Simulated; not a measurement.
# TbPd3, PBE +U: a self-consistent calculation at fixed positions

Program: an electronic-structure code (development build), plane waves with its own PAW datasets. The cell matches entry 1537929 of the Crystallography Open Database, at 0.990 times its volume per atom.

## Input

Lengths are in Å, energies in eV and positions fractional. Keys for the starting density, mixing and convergence are left out.

```yaml
crystal:
  lattice:
    - [4.06079164, 0.0, 0.0]
    - [0.0, 4.06079164, 0.0]
    - [0.0, 0.0, 4.06079164]
  atoms:
    - { symbol: Tb, position: [0.0, 0.0, 0.0], spin: 6.0 }
    - { symbol: Pd, position: [0.0, 0.5, 0.5], spin: -1.0 }
    - { symbol: Pd, position: [0.5, 0.0, 0.5], spin: 1.0 }
    - { symbol: Pd, position: [0.5, 0.5, 0.0], spin: -1.0 }
kpoints:
  mp_grid: { grid: [5, 5, 5], shift: [0.0, 0.0, 0.0] }
magnetization:
  spin_polarized: true
scf:
  occupations: { method: fermi_dirac }
hamiltonian:
  pseudopotentials: { kind: paw }
  xc: pbe
  hubbard:
    projectors: all-electron-ortho-atomic
    sites:
      - { species: Pd, l: d, u_eff: 0.98 }
      - { species: Tb, l: f, u_eff: 4.16 }
basis:
  ecutwfc: 420
```

## Result

- Free energy: -30864.4116 eV per cell, -7716.1029 eV per atom (its zero depends on the PAW datasets)
- Energy extrapolated to zero smearing: -30864.3791 eV per cell
- Valence electrons: 73
- k-points at the start of the run: 63 (the crystal's symmetry wasn't imposed)
- Spin: collinear
- Total spin moment of the cell: about 6.1 μB

Electrons near each atom are the smooth valence density's integral over a sphere (radii in Å: Tb 1.40, Pd 1.40). The spheres may overlap, only waves up to 11 Å⁻¹ are summed, and the values aren't ionic charges. The spin moments are the program's own, from other spheres that don't overlap.

| Atom | Electrons | Spin moment, μB |
|---|---|---|
| Tb 1 | 16.95 | 6.02 |
| Pd 2 | 17.42 | 0.00 |
| Pd 3 | 17.42 | -0.01 |
| Pd 4 | 17.42 | -0.01 |

Long-wave Fourier components of the smooth valence density, as its integral over the cell times exp(-iG·r), in electrons:

| h k l | d, Å | Re | Im |
|---|---|---|---|
| 0 0 1 | 4.061 | -0.14 | 0.00 |
| 0 1 0 | 4.061 | -0.14 | 0.00 |
| 1 0 0 | 4.061 | -0.15 | 0.00 |
| 0 1 1 | 2.871 | -0.16 | 0.00 |
| 0 1 -1 | 2.871 | -0.16 | 0.00 |
| 1 0 1 | 2.871 | -0.16 | 0.00 |
| 1 0 -1 | 2.871 | -0.16 | 0.00 |
| 1 1 0 | 2.871 | -0.16 | 0.00 |
| 1 -1 0 | 2.871 | -0.16 | 0.00 |
| 1 1 1 | 2.345 | 36.6 | 0.00 |
| 1 1 -1 | 2.345 | 36.6 | 0.00 |
| 1 -1 1 | 2.345 | 36.6 | 0.00 |
| 1 -1 -1 | 2.345 | 36.6 | 0.00 |
| 0 0 2 | 2.030 | 30.4 | 0.00 |

This state isn't known to be the ground state. An open f shell has many self-consistent states, and a run often ends in a higher one.
